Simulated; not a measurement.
# Pr2Co2AlC, r2SCAN: a self-consistent calculation at fixed positions

Program: an electronic-structure code (development build), plane waves with its own PAW datasets. The cell is a slab in vacuum. It was generated, and needn't be a real material.

## Input

Lengths are in Å, energies in eV and positions fractional. Keys for the starting density, mixing and convergence are left out.

```yaml
crystal:
  lattice:
    - [5.687269, 0.0, 0.0]
    - [-1.473976, 3.818174, 0.0]
    - [0.0, 0.0, 21.0981937]
  atoms:
    - { symbol: Pr, position: [0.300683, 0.613205, 0.44520606] }
    - { symbol: Pr, position: [0.101991, 0.969434, 0.59712191] }
    - { symbol: Co, position: [0.846476, 0.888597, 0.46630911] }
    - { symbol: Co, position: [0.563917, 0.71226, 0.57724329] }
    - { symbol: Al, position: [0.692234, 0.312505, 0.51889644] }
    - { symbol: C, position: [0.030472, 0.989008, 0.40287809] }
kpoints:
  mp_grid: { grid: [4, 5, 1], shift: [0.0, 0.0, 0.0] }
magnetization:
  spin_polarized: false
scf:
  occupations: { method: fermi_dirac }
hamiltonian:
  pseudopotentials: { kind: paw }
  xc: r2scan
efield:
  axis: 3
  dipole_correction: true
basis:
  ecutwfc: 500
```

## Result

- Free energy: -24945.7426 eV per cell, -4157.6238 eV per atom (its zero depends on the PAW datasets)
- Energy extrapolated to zero smearing: -24945.3650 eV per cell
- Valence electrons: 67
- k-points at the start of the run: 11
- Spin: not polarised

Electrons near each atom are the smooth valence density's integral over a sphere (radii in Å: Pr 1.40, Co 1.39, Al 1.40, C 1.06). The spheres may overlap, only waves up to 11 Å⁻¹ are summed, and the values aren't ionic charges.

| Atom | Electrons |
|---|---|
| Pr 1 | 10.34 |
| Pr 2 | 10.35 |
| Co 3 | 17.28 |
| Co 4 | 16.45 |
| Al 5 | 2.20 |
| C 6 | 3.71 |

Long-wave Fourier components of the smooth valence density, as its integral over the cell times exp(-iG·r), in electrons:

| h k l | d, Å | Re | Im |
|---|---|---|---|
| 0 0 1 | 21.098 | -60.0 | 5.36 |
| 0 0 2 | 10.549 | 41.7 | -7.52 |
| 0 0 3 | 7.033 | -18.8 | 4.97 |
| 1 0 0 | 5.306 | 1.95 | 5.15 |
| 0 0 4 | 5.274 | -1.70 | 1.54 |
| 1 0 1 | 5.145 | -2.11 | -11.2 |
| 1 0 -1 | 5.145 | -1.05 | -0.46 |
| 1 0 2 | 4.740 | 1.99 | 17.2 |
| 1 0 -2 | 4.740 | -0.14 | -2.53 |
| 1 0 3 | 4.236 | -2.39 | -21.5 |
| 1 0 -3 | 4.236 | 0.46 | 4.16 |
| 0 0 5 | 4.220 | 15.1 | -9.82 |
| 1 -1 0 | 3.819 | 26.1 | 14.7 |
| 0 1 0 | 3.818 | 11.5 | 28.0 |

This state isn't known to be the ground state.
